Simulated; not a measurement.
# YCl2, r2SCAN: a self-consistent calculation at fixed positions

Program: an electronic-structure code (development build), plane waves with its own PAW datasets. The system is an isolated atom, molecule or cluster in a periodic box.

## Input

Lengths are in Å, energies in eV and positions fractional. Keys for the starting density, mixing and convergence are left out.

```yaml
crystal:
  lattice:
    - [16.911951, 0.0, 0.0]
    - [0.0, 16.911951, 0.0]
    - [0.0, 0.0, 16.911951]
  atoms:
    - { symbol: "Y", position: [0.5, 0.5, 0.5] }
    - { symbol: Cl, position: [0.5, 0.5, 0.670270277] }
    - { symbol: Cl, position: [0.5, 0.5, 0.329729723] }
kpoints:
  mp_grid: { grid: [1, 1, 1], shift: [0.0, 0.0, 0.0] }
magnetization:
  spin_polarized: false
scf:
  occupations: { method: fermi_dirac }
  lower_state_search: "off"
hamiltonian:
  pseudopotentials: { kind: paw }
  xc: r2scan
total_charge: 1
basis:
  ecutwfc: 500
```

## Result

- Free energy: -6022.7262 eV per cell, -2007.5754 eV per atom (its zero depends on the PAW datasets)
- Energy extrapolated to zero smearing: -6022.7261 eV per cell
- Valence electrons: 24
- k-points at the start of the run: 1
- Spin: not polarised

Electrons near each atom are the smooth valence density's integral over a sphere (radii in Å: Y 1.40, Cl 1.28). The spheres may overlap, only waves up to 11 Å⁻¹ are summed, and the values aren't ionic charges.

| Atom | Electrons |
|---|---|
| Y 1 | 8.38 |
| Cl 2 | 6.06 |
| Cl 3 | 6.06 |

Long-wave Fourier components of the smooth valence density, as its integral over the cell times exp(-iG·r), in electrons:

| h k l | d, Å | Re | Im |
|---|---|---|---|
| 0 0 1 | 16.912 | -16.1 | 0.00 |
| 0 1 0 | 16.912 | -23.5 | 0.00 |
| 1 0 0 | 16.912 | -23.5 | 0.00 |
| 0 1 1 | 11.959 | 15.8 | 0.00 |
| 0 1 -1 | 11.959 | 15.8 | 0.00 |
| 1 0 1 | 11.959 | 15.8 | 0.00 |
| 1 0 -1 | 11.959 | 15.8 | 0.00 |
| 1 1 0 | 11.959 | 23.0 | 0.00 |
| 1 -1 0 | 11.959 | 23.0 | 0.00 |
| 1 1 1 | 9.764 | -15.4 | 0.00 |
| 1 1 -1 | 9.764 | -15.4 | 0.00 |
| 1 -1 1 | 9.764 | -15.4 | 0.00 |
| 1 -1 -1 | 9.764 | -15.4 | 0.00 |
| 0 0 2 | 8.456 | 1.43 | 0.00 |

This state isn't known to be the ground state.
